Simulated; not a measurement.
# Cr6Ga2, r2SCAN: a self-consistent calculation at fixed positions

Program: an electronic-structure code (development build), plane waves with its own PAW datasets. The cell is strained, with displaced atoms. It was generated, and needn't be a real material.

## Input

Lengths are in Å, energies in eV and positions fractional. Keys for the starting density, mixing and convergence are left out.

```yaml
crystal:
  lattice:
    - [4.809189, -0.036951, 0.018993]
    - [-0.036951, 4.822092, -0.013377]
    - [0.018993, -0.013377, 4.809084]
  atoms:
    - { symbol: Cr, position: [0.258322, 0.992294, 0.494308] }
    - { symbol: Cr, position: [0.498501, 0.759697, 0.99038] }
    - { symbol: Cr, position: [0.753261, 0.004993, 0.510107] }
    - { symbol: Cr, position: [0.503048, 0.228863, 0.003566] }
    - { symbol: Cr, position: [0.995287, 0.520091, 0.770656] }
    - { symbol: Cr, position: [0.013543, 0.506524, 0.221899] }
    - { symbol: Ga, position: [0.005888, 0.01831, 0.012221] }
    - { symbol: Ga, position: [0.498266, 0.529162, 0.50352] }
kpoints:
  mp_grid: { grid: [4, 4, 4], shift: [0.0, 0.0, 0.0] }
magnetization:
  spin_polarized: false
scf:
  occupations: { method: fermi_dirac }
  lower_state_search: "off"
hamiltonian:
  pseudopotentials: { kind: paw }
  xc: r2scan
basis:
  ecutwfc: 500
```

## Result

- Free energy: -27873.8826 eV per cell, -3484.2353 eV per atom (its zero depends on the PAW datasets)
- Energy extrapolated to zero smearing: -27873.7748 eV per cell
- Valence electrons: 110
- k-points at the start of the run: 36
- Spin: not polarised

Electrons near each atom are the smooth valence density's integral over a sphere (radii in Å: Cr 1.40, Ga 1.40). The spheres may overlap, only waves up to 11 Å⁻¹ are summed, and the values aren't ionic charges.

| Atom | Electrons |
|---|---|
| Cr 1 | 13.48 |
| Cr 2 | 13.56 |
| Cr 3 | 13.47 |
| Cr 4 | 13.49 |
| Cr 5 | 13.56 |
| Cr 6 | 13.56 |
| Ga 7 | 12.48 |
| Ga 8 | 12.38 |

Long-wave Fourier components of the smooth valence density, as its integral over the cell times exp(-iG·r), in electrons:

| h k l | d, Å | Re | Im |
|---|---|---|---|
| 0 1 0 | 4.822 | 2.51 | 3.02 |
| 0 0 1 | 4.809 | 3.60 | 0.26 |
| 1 0 0 | 4.809 | -0.43 | -1.06 |
| 1 -1 0 | 3.431 | -4.40 | 1.66 |
| 0 1 -1 | 3.414 | -0.41 | -2.12 |
| 1 0 1 | 3.414 | 0.41 | -1.49 |
| 0 1 1 | 3.396 | -3.99 | -3.45 |
| 1 0 -1 | 3.387 | 4.80 | 0.95 |
| 1 1 0 | 3.379 | -2.17 | -0.95 |
| 1 -1 1 | 2.806 | -3.51 | -1.51 |
| 1 -1 -1 | 2.781 | -3.80 | -0.65 |
| 1 1 1 | 2.767 | -4.61 | -0.07 |
| 1 1 -1 | 2.763 | -4.67 | 1.02 |
| 0 2 0 | 2.411 | 31.0 | -8.12 |

This state isn't known to be the ground state.
